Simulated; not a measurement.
# NaO2H2, a composed functional: a self-consistent calculation at fixed positions

Program: an electronic-structure code (development build), plane waves with its own PAW datasets. The system is an isolated atom, molecule or cluster in a periodic box.

## Input

Lengths are in Å, energies in eV and positions fractional. Keys for the starting density, mixing and convergence are left out.

```yaml
crystal:
  lattice:
    - [14.553122, 0.0, 0.0]
    - [0.0, 14.553122, 0.0]
    - [0.0, 0.0, 14.553122]
  atoms:
    - { symbol: Na, position: [0.5, 0.5, 0.5] }
    - { symbol: O, position: [0.5, 0.5, 0.64918898] }
    - { symbol: H, position: [0.5, 0.560468125, 0.677361629] }
    - { symbol: O, position: [0.5, 0.5, 0.35081102] }
    - { symbol: H, position: [0.5, 0.560468125, 0.322638371] }
kpoints:
  mp_grid: { grid: [1, 1, 1], shift: [0.0, 0.0, 0.0] }
magnetization:
  spin_polarized: false
scf:
  occupations: { method: fermi_dirac }
  lower_state_search: "off"
hamiltonian:
  pseudopotentials: { kind: paw }
  xc: { exchange: slater, correlation: pbe }
total_charge: 1
basis:
  ecutwfc: 420
```

## Result

- Free energy: -2567.3512 eV per cell, -513.4702 eV per atom (its zero depends on the PAW datasets)
- Energy extrapolated to zero smearing: -2567.1368 eV per cell
- Valence electrons: 22
- k-points at the start of the run: 1
- Spin: not polarised

Electrons near each atom are the smooth valence density's integral over a sphere (radii in Å: Na 1.40, O 0.95, H 0.66). The spheres may overlap, only waves up to 11 Å⁻¹ are summed, and the values aren't ionic charges.

| Atom | Electrons |
|---|---|
| Na 1 | 8.30 |
| O 2 | 5.49 |
| H 3 | 1.02 |
| O 4 | 5.49 |
| H 5 | 1.02 |

Long-wave Fourier components of the smooth valence density, as its integral over the cell times exp(-iG·r), in electrons:

| h k l | d, Å | Re | Im |
|---|---|---|---|
| 0 0 1 | 14.553 | -16.0 | 0.00 |
| 0 1 0 | 14.553 | -21.6 | 0.46 |
| 1 0 0 | 14.553 | -21.7 | 0.00 |
| 0 1 1 | 10.291 | 15.8 | -0.21 |
| 0 1 -1 | 10.291 | 15.8 | -0.21 |
| 1 0 1 | 10.291 | 15.8 | 0.00 |
| 1 0 -1 | 10.291 | 15.8 | 0.00 |
| 1 1 0 | 10.291 | 21.3 | -0.45 |
| 1 -1 0 | 10.291 | 21.3 | 0.45 |
| 1 1 1 | 8.402 | -15.6 | 0.21 |
| 1 1 -1 | 8.402 | -15.6 | 0.21 |
| 1 -1 1 | 8.402 | -15.6 | -0.21 |
| 1 -1 -1 | 8.402 | -15.6 | -0.21 |
| 0 0 2 | 7.277 | 3.71 | 0.00 |

This state isn't known to be the ground state.
